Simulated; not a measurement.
# I4Bi4, PBE: a self-consistent calculation at fixed positions

Program: an electronic-structure code (development build), plane waves with its own PAW datasets. The cell is a slab in vacuum. It was generated, and needn't be a real material.

## Input

Lengths are in Å, energies in eV and positions fractional. Keys for the starting density, mixing and convergence are left out.

```yaml
crystal:
  lattice:
    - [4.203487, 0.0, 0.0]
    - [-0.012589, -10.080224, 0.0]
    - [0.0, 0.0, 19.281509]
  atoms:
    - { symbol: I, position: [0.397781, 0.823685, 0.316959] }
    - { symbol: I, position: [0.908579, 0.474632, 0.154201] }
    - { symbol: Bi, position: [0.87525, 0.852576, 0.201879] }
    - { symbol: Bi, position: [0.382964, 0.452736, 0.283806] }
    - { symbol: Bi, position: [0.419634, 0.177747, 0.291596] }
    - { symbol: Bi, position: [0.917631, 0.12707, 0.182749] }
    - { symbol: I, position: [0.395257, 0.845199, 0.094438] }
    - { symbol: I, position: [0.422889, 0.232462, 0.042659] }
kpoints:
  mp_grid: { grid: [4, 2, 1], shift: [0.0, 0.0, 0.0] }
magnetization:
  spin_polarized: false
scf:
  occupations: { method: fermi_dirac }
  lower_state_search: "off"
hamiltonian:
  pseudopotentials: { kind: paw }
  xc: pbe
basis:
  ecutwfc: 420
```

## Result

- Free energy: -79637.4724 eV per cell, -9954.6841 eV per atom (its zero depends on the PAW datasets)
- Energy extrapolated to zero smearing: -79637.3942 eV per cell
- Valence electrons: 128
- k-points at the start of the run: 6
- Spin: not polarised

Electrons near each atom are the smooth valence density's integral over a sphere (radii in Å: I 1.40, Bi 1.40). The spheres may overlap, only waves up to 11 Å⁻¹ are summed, and the values aren't ionic charges.

| Atom | Electrons |
|---|---|
| I 1 | 15.10 |
| I 2 | 14.98 |
| Bi 3 | 12.81 |
| Bi 4 | 12.72 |
| Bi 5 | 12.91 |
| Bi 6 | 12.84 |
| I 7 | 15.10 |
| I 8 | 14.99 |

Long-wave Fourier components of the smooth valence density, as the integral over the cell of the density times exp(-iG·r), in electrons:

| h k l | d, Å | Re | Im |
|---|---|---|---|
| 0 0 1 | 19.282 | 36.3 | -98.9 |
| 0 1 0 | 10.080 | 13.1 | -6.49 |
| 0 0 2 | 9.641 | -41.9 | -31.6 |
| 0 1 1 | 8.933 | 4.48 | -17.1 |
| 0 1 -1 | 8.933 | 5.18 | 0.19 |
| 0 1 2 | 6.967 | -2.78 | -8.39 |
| 0 1 -2 | 6.967 | 1.65 | -2.20 |
| 0 0 3 | 6.427 | 1.49 | 6.60 |
| 0 1 3 | 5.419 | 6.55 | -9.33 |
| 0 1 -3 | 5.419 | -1.53 | -4.64 |
| 0 2 0 | 5.040 | -15.0 | 21.9 |
| 0 2 1 | 4.876 | 9.69 | 9.27 |
| 0 2 -1 | 4.876 | -24.7 | 0.96 |
| 0 0 4 | 4.820 | 1.05 | -22.4 |

This state isn't known to be the ground state.
